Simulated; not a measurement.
# Rb2Ag2, PBE with spin-orbit coupling: a self-consistent calculation at fixed positions

Program: an electronic-structure code (development build), plane waves with its own PAW datasets. The cell is a known structure type with other elements put in, at an estimated volume. It was generated, and needn't be a real material.

## Input

Lengths are in Å, energies in eV and positions fractional. Keys for the starting density, mixing and convergence are left out.

```yaml
crystal:
  lattice:
    - [4.678036, 0.0, 0.0]
    - [-2.339018, 4.051301, 0.0]
    - [0.0, 0.0, 6.292677]
  atoms:
    - { symbol: Rb, position: [0.33333, 0.66667, 0.25] }
    - { symbol: Rb, position: [0.66666, 0.33333, 0.75] }
    - { symbol: Ag, position: [0.0, 0.0, 0.0] }
    - { symbol: Ag, position: [0.0, 0.0, 0.5] }
kpoints:
  mp_grid: { grid: [5, 5, 3], shift: [0.0, 0.0, 0.5] }
magnetization:
  noncollinear: true
  spin_orbit: true
scf:
  occupations: { method: fermi_dirac }
hamiltonian:
  pseudopotentials: { kind: paw_fr }
  xc: pbe
basis:
  ecutwfc: 420
```

## Result

- Free energy: -21719.6589 eV per cell, -5429.9147 eV per atom (its zero depends on the PAW datasets)
- Energy extrapolated to zero smearing: -21719.6504 eV per cell
- Valence electrons: 56
- k-points at the start of the run: 10
- Spin: spinor wavefunctions, with every site's spin moment under 0.01 μB

Electrons near each atom are the smooth valence density's integral over a sphere (radii in Å: Rb 1.40, Ag 1.40). The spheres may overlap, only waves up to 11 Å⁻¹ are summed, and the values aren't ionic charges.

| Atom | Electrons |
|---|---|
| Rb 1 | 7.55 |
| Rb 2 | 7.55 |
| Ag 3 | 18.08 |
| Ag 4 | 18.08 |

Long-wave Fourier components of the smooth valence density, as its integral over the cell times exp(-iG·r), in electrons:

| h k l | d, Å | Re | Im |
|---|---|---|---|
| 0 1 0 | 4.051 | 24.6 | 0.00 |
| 1 0 0 | 4.051 | 24.6 | 0.00 |
| 1 -1 0 | 4.051 | 24.6 | 0.00 |
| 0 1 1 | 3.406 | 8.38 | 0.00 |
| 0 1 -1 | 3.406 | -8.38 | 0.00 |
| 1 0 1 | 3.406 | -8.38 | 0.00 |
| 1 0 -1 | 3.406 | 8.38 | 0.00 |
| 1 -1 1 | 3.406 | 8.38 | 0.00 |
| 1 -1 -1 | 3.406 | -8.38 | 0.00 |
| 0 0 2 | 3.146 | 17.2 | 0.00 |
| 0 1 2 | 2.485 | 24.6 | 0.00 |
| 0 1 -2 | 2.485 | 24.6 | 0.00 |
| 1 0 2 | 2.485 | 24.6 | 0.00 |
| 1 0 -2 | 2.485 | 24.6 | 0.00 |

This state isn't known to be the ground state.
